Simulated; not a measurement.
# Br4Fe4S2, r2SCAN: a self-consistent calculation at fixed positions

Program: an electronic-structure code (development build), plane waves with its own PAW datasets. The cell is a slab in vacuum. It was generated, and needn't be a real material.

## Input

Lengths are in Å, energies in eV and positions fractional. Keys for the starting density, mixing and convergence are left out.

```yaml
crystal:
  lattice:
    - [4.226206, 0.0, 0.0]
    - [2.133056, -5.848894, 0.0]
    - [0.0, 0.0, 24.25568354]
  atoms:
    - { symbol: Br, position: [0.727836, 0.61768, 0.42471632] }
    - { symbol: Br, position: [0.817915, 0.338604, 0.58303588] }
    - { symbol: Br, position: [0.403678, 0.053124, 0.46923074] }
    - { symbol: Br, position: [0.641497, 0.841215, 0.62699461] }
    - { symbol: Fe, position: [0.938248, 0.282743, 0.50034611], spin: 4.0 }
    - { symbol: Fe, position: [0.972818, 0.008583, 0.64956667], spin: 4.0 }
    - { symbol: Fe, position: [0.3304, 0.374326, 0.40808267], spin: 4.0 }
    - { symbol: Fe, position: [0.414629, 0.172899, 0.56145526], spin: 4.0 }
    - { symbol: S, position: [0.043694, 0.998863, 0.35043333] }
    - { symbol: S, position: [0.087929, 0.743905, 0.52468476] }
kpoints:
  mp_grid: { grid: [5, 3, 1], shift: [0.5, 0.0, 0.0] }
magnetization:
  spin_polarized: true
scf:
  occupations: { method: fermi_dirac }
hamiltonian:
  pseudopotentials: { kind: paw }
  xc: r2scan
efield:
  axis: 3
  dipole_correction: true
  amplitude: -0.187
basis:
  ecutwfc: 500
```

## Result

- Free energy: -30918.8980 eV per cell, -3091.8898 eV per atom (its zero depends on the PAW datasets)
- Energy extrapolated to zero smearing: -30918.8315 eV per cell
- Valence electrons: 104
- k-points at the start of the run: 8
- Spin: collinear
- Total spin moment of the cell: about 16.0 μB

Electrons near each atom are the smooth valence density's integral over a sphere (radii in Å: Br 1.40, Fe 1.40, S 1.32). The spheres may overlap, only waves up to 11 Å⁻¹ are summed, and the values aren't ionic charges. The spin moments are the program's own, from other spheres that don't overlap.

| Atom | Electrons | Spin moment, μB |
|---|---|---|
| Br 1 | 6.15 | 0.14 |
| Br 2 | 6.63 | 0.09 |
| Br 3 | 6.48 | 0.16 |
| Br 4 | 6.40 | 0.07 |
| Fe 5 | 16.00 | 2.92 |
| Fe 6 | 15.48 | 2.79 |
| Fe 7 | 14.92 | 3.43 |
| Fe 8 | 15.61 | 3.09 |
| S 9 | 4.85 | 1.23 |
| S 10 | 5.09 | 0.73 |

Long-wave Fourier components of the smooth valence density, as its integral over the cell times exp(-iG·r), in electrons:

| h k l | d, Å | Re | Im |
|---|---|---|---|
| 0 0 1 | 24.256 | -86.4 | 10.2 |
| 0 0 2 | 12.128 | 45.2 | -12.4 |
| 0 0 3 | 8.085 | -5.80 | 5.60 |
| 0 0 4 | 6.064 | -12.7 | 3.18 |
| 0 1 0 | 5.849 | 14.0 | -30.7 |
| 0 1 1 | 5.686 | -7.49 | 46.0 |
| 0 1 -1 | 5.686 | -6.48 | 11.9 |
| 0 1 2 | 5.268 | -7.76 | -48.0 |
| 0 1 -2 | 5.268 | -6.61 | 0.23 |
| 0 0 5 | 4.851 | 9.60 | -5.31 |
| 0 1 3 | 4.739 | 18.2 | 34.4 |
| 0 1 -3 | 4.739 | 11.1 | -2.38 |
| 0 1 4 | 4.210 | -15.1 | -12.5 |
| 0 1 -4 | 4.210 | -0.43 | -1.33 |

This state isn't known to be the ground state.
